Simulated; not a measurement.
# LiHg, a composed functional: a self-consistent calculation at fixed positions

Program: an electronic-structure code (development build), plane waves with its own PAW datasets. The cell matches entry 9008816 of the Crystallography Open Database, at 0.986 times its volume per atom.

## Input

Lengths are in Å, energies in eV and positions fractional. Keys for the starting density, mixing and convergence are left out.

```yaml
crystal:
  lattice:
    - [3.2715536, 0.0, 0.0]
    - [0.0, 3.2715536, 0.0]
    - [0.0, 0.0, 3.2715536]
  atoms:
    - { symbol: Li, position: [0.0, 0.0, 0.0] }
    - { symbol: Hg, position: [0.5, 0.5, 0.5] }
kpoints:
  mp_grid: { grid: [6, 6, 6], shift: [0.0, 0.0, 0.0] }
magnetization:
  spin_polarized: false
scf:
  occupations: { method: tetrahedron }
  lower_state_search: "off"
hamiltonian:
  pseudopotentials: { kind: paw }
  xc: { exchange: r2scan, correlation: pbesol }
basis:
  ecutwfc: 500
```

## Result

- Free energy: -14048.2431 eV per cell, -7024.1216 eV per atom (its zero depends on the PAW datasets)
- Valence electrons: 23
- k-points at the start of the run: 20
- Spin: not polarised

Electrons near each atom are the smooth valence density's integral over a sphere (radii in Å: Li 1.40, Hg 1.40). The spheres may overlap, only waves up to 11 Å⁻¹ are summed, and the values aren't ionic charges.

| Atom | Electrons |
|---|---|
| Li 1 | 2.76 |
| Hg 2 | 18.64 |

Long-wave Fourier components of the smooth valence density, as its integral over the cell times exp(-iG·r), in electrons:

| h k l | d, Å | Re | Im |
|---|---|---|---|
| 0 0 1 | 3.272 | -11.5 | 0.00 |
| 0 1 0 | 3.272 | -11.5 | 0.00 |
| 1 0 0 | 3.272 | -11.5 | 0.00 |
| 0 1 1 | 2.313 | 11.1 | 0.00 |
| 0 1 -1 | 2.313 | 11.1 | 0.00 |
| 1 0 1 | 2.313 | 11.1 | 0.00 |
| 1 0 -1 | 2.313 | 11.1 | 0.00 |
| 1 1 0 | 2.313 | 11.1 | 0.00 |
| 1 -1 0 | 2.313 | 11.1 | 0.00 |
| 1 1 1 | 1.889 | -5.60 | 0.00 |
| 1 1 -1 | 1.889 | -5.60 | 0.00 |
| 1 -1 1 | 1.889 | -5.60 | 0.00 |
| 1 -1 -1 | 1.889 | -5.60 | 0.00 |
| 0 0 2 | 1.636 | 6.64 | 0.00 |

This state isn't known to be the ground state.
